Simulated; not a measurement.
# BSnLu3, r2SCAN: a self-consistent calculation at fixed positions

Program: an electronic-structure code (development build), plane waves with its own PAW datasets. The cell is a known structure type with other elements put in, at an estimated volume, with no exact symmetry. It was generated, and needn't be a real material.

## Input

Lengths are in Å, energies in eV and positions fractional. Keys for the starting density, mixing and convergence are left out.

```yaml
crystal:
  lattice:
    - [4.94797861, 0.09668547, 0.00547721]
    - [0.09668547, 4.89667605, 0.11404449]
    - [0.00547721, 0.11404449, 4.87050692]
  atoms:
    - { symbol: B, position: [0.47704, 0.530984, 0.511678] }
    - { symbol: Sn, position: [0.007212, 0.986997, 0.999182] }
    - { symbol: Lu, position: [0.996145, 0.448613, 0.464449] }
    - { symbol: Lu, position: [0.546777, 0.026316, 0.550502] }
    - { symbol: Lu, position: [0.500788, 0.53311, 0.949991] }
kpoints:
  mp_grid: { grid: [4, 4, 4], shift: [0.5, 0.5, 0.5] }
magnetization:
  spin_polarized: false
scf:
  occupations: { method: fermi_dirac }
  lower_state_search: "off"
hamiltonian:
  pseudopotentials: { kind: paw }
  xc: r2scan
basis:
  ecutwfc: 500
```

## Result

- Free energy: -50428.1253 eV per cell, -10085.6251 eV per atom (its zero depends on the PAW datasets)
- Energy extrapolated to zero smearing: -50428.1052 eV per cell
- Valence electrons: 92
- k-points at the start of the run: 32
- Spin: not polarised

Electrons near each atom are the smooth valence density's integral over a sphere (radii in Å: B 1.15, Sn 1.40, Lu 1.40). The spheres may overlap, only waves up to 11 Å⁻¹ are summed, and the values aren't ionic charges.

| Atom | Electrons |
|---|---|
| B 1 | 2.96 |
| Sn 2 | 12.29 |
| Lu 3 | 22.88 |
| Lu 4 | 22.95 |
| Lu 5 | 23.04 |

Long-wave Fourier components of the smooth valence density, as its integral over the cell times exp(-iG·r), in electrons:

| h k l | d, Å | Re | Im |
|---|---|---|---|
| 1 0 0 | 4.945 | -11.6 | 5.92 |
| 0 1 0 | 4.890 | -11.2 | -4.45 |
| 0 0 1 | 4.867 | -11.9 | 8.75 |
| 1 1 0 | 3.547 | -4.67 | -1.79 |
| 0 1 1 | 3.533 | -7.97 | 16.7 |
| 1 0 1 | 3.470 | -9.33 | -21.1 |
| 1 0 -1 | 3.467 | -6.13 | 9.90 |
| 1 -1 0 | 3.411 | -6.95 | 10.9 |
| 0 1 -1 | 3.372 | -4.87 | 8.69 |
| 1 1 1 | 2.915 | 49.6 | -0.48 |
| 1 -1 -1 | 2.836 | 53.6 | -8.60 |
| 1 1 -1 | 2.821 | 53.4 | -8.46 |
| 1 -1 1 | 2.752 | 51.3 | -1.41 |
| 2 0 0 | 2.473 | 50.4 | -8.15 |

This state isn't known to be the ground state.
